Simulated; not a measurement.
# O4Na4Cu4, r2SCAN +U: a self-consistent calculation at fixed positions

Program: an electronic-structure code (development build), plane waves with its own PAW datasets. The cell is strained, with displaced atoms. It was generated, and needn't be a real material.

## Input

Lengths are in Å, energies in eV and positions fractional. Keys for the starting density, mixing and convergence are left out.

```yaml
crystal:
  lattice:
    - [-0.104248, -0.071794, 4.734655]
    - [4.547565, -4.639843, 2.336511]
    - [4.51318, 4.50121, -2.534485]
  atoms:
    - { symbol: O, position: [0.966777, 0.287635, 0.298229], spin: 0.0 }
    - { symbol: O, position: [0.300497, 0.703792, 0.294853], spin: 0.0 }
    - { symbol: O, position: [0.986795, 0.707691, 0.723396], spin: 0.0 }
    - { symbol: O, position: [0.672541, 0.299751, 0.721818], spin: 0.0 }
    - { symbol: Na, position: [0.212876, 0.327077, 0.675591], spin: 0.0 }
    - { symbol: Na, position: [0.491992, 0.313205, 0.335846], spin: 0.0 }
    - { symbol: Na, position: [0.809242, 0.670639, 0.319792], spin: 0.0 }
    - { symbol: Na, position: [0.495402, 0.677424, 0.66617], spin: 0.0 }
    - { symbol: Cu, position: [0.176863, 0.96182, 0.310757], spin: 1.0 }
    - { symbol: Cu, position: [0.157657, 0.713161, 0.009178], spin: 1.0 }
    - { symbol: Cu, position: [0.827427, 0.031979, 0.721778], spin: 1.0 }
    - { symbol: Cu, position: [0.865505, 0.280034, 0.991591], spin: 1.0 }
kpoints:
  mp_grid: { grid: [4, 3, 3], shift: [0.5, 0.0, 0.0] }
magnetization:
  spin_polarized: true
scf:
  occupations: { method: fermi_dirac }
  lower_state_search: "off"
hamiltonian:
  pseudopotentials: { kind: paw }
  xc: r2scan
  hubbard:
    projectors: all-electron-ortho-atomic
    sites: [{ species: Cu, l: d, u_eff: 3.58 }]
basis:
  ecutwfc: 500
```

## Result

- Free energy: -34752.5837 eV per cell, -2896.0486 eV per atom (its zero depends on the PAW datasets)
- Energy extrapolated to zero smearing: -34752.5837 eV per cell
- Valence electrons: 136
- k-points at the start of the run: 18
- Spin: collinear, with every site's spin moment under 0.01 μB

Electrons near each atom are the smooth valence density's integral over a sphere (radii in Å: O 0.95, Na 1.40, Cu 1.40). The spheres may overlap, only waves up to 11 Å⁻¹ are summed, and the values aren't ionic charges.

| Atom | Electrons |
|---|---|
| O 1 | 5.60 |
| O 2 | 5.80 |
| O 3 | 5.64 |
| O 4 | 5.83 |
| Na 5 | 8.51 |
| Na 6 | 8.32 |
| Na 7 | 8.33 |
| Na 8 | 8.36 |
| Cu 9 | 19.17 |
| Cu 10 | 19.29 |
| Cu 11 | 19.01 |
| Cu 12 | 19.27 |

Long-wave Fourier components of the smooth valence density, as the integral over the cell of the density times exp(-iG·r), in electrons:

| h k l | d, Å | Re | Im |
|---|---|---|---|
| 0 1 0 | 6.508 | 6.41 | 0.24 |
| 0 0 1 | 6.305 | 4.87 | 1.18 |
| 0 1 -1 | 4.531 | -16.8 | -1.03 |
| 0 1 1 | 4.525 | 0.54 | 0.02 |
| 1 0 -1 | 4.271 | 45.7 | 2.99 |
| 1 1 -1 | 4.248 | 41.6 | 1.49 |
| 1 0 0 | 4.140 | 30.6 | -1.33 |
| 1 1 0 | 4.117 | 42.0 | 0.79 |
| 0 2 0 | 3.254 | -33.1 | -0.82 |
| 0 0 2 | 3.153 | -26.6 | 6.83 |
| 1 -1 -1 | 3.139 | -0.23 | 1.66 |
| 1 0 -2 | 3.137 | 1.35 | -9.03 |
| 1 1 -2 | 3.129 | -7.60 | -8.90 |
| 1 2 -1 | 3.112 | -16.3 | 0.71 |

This state isn't known to be the ground state.
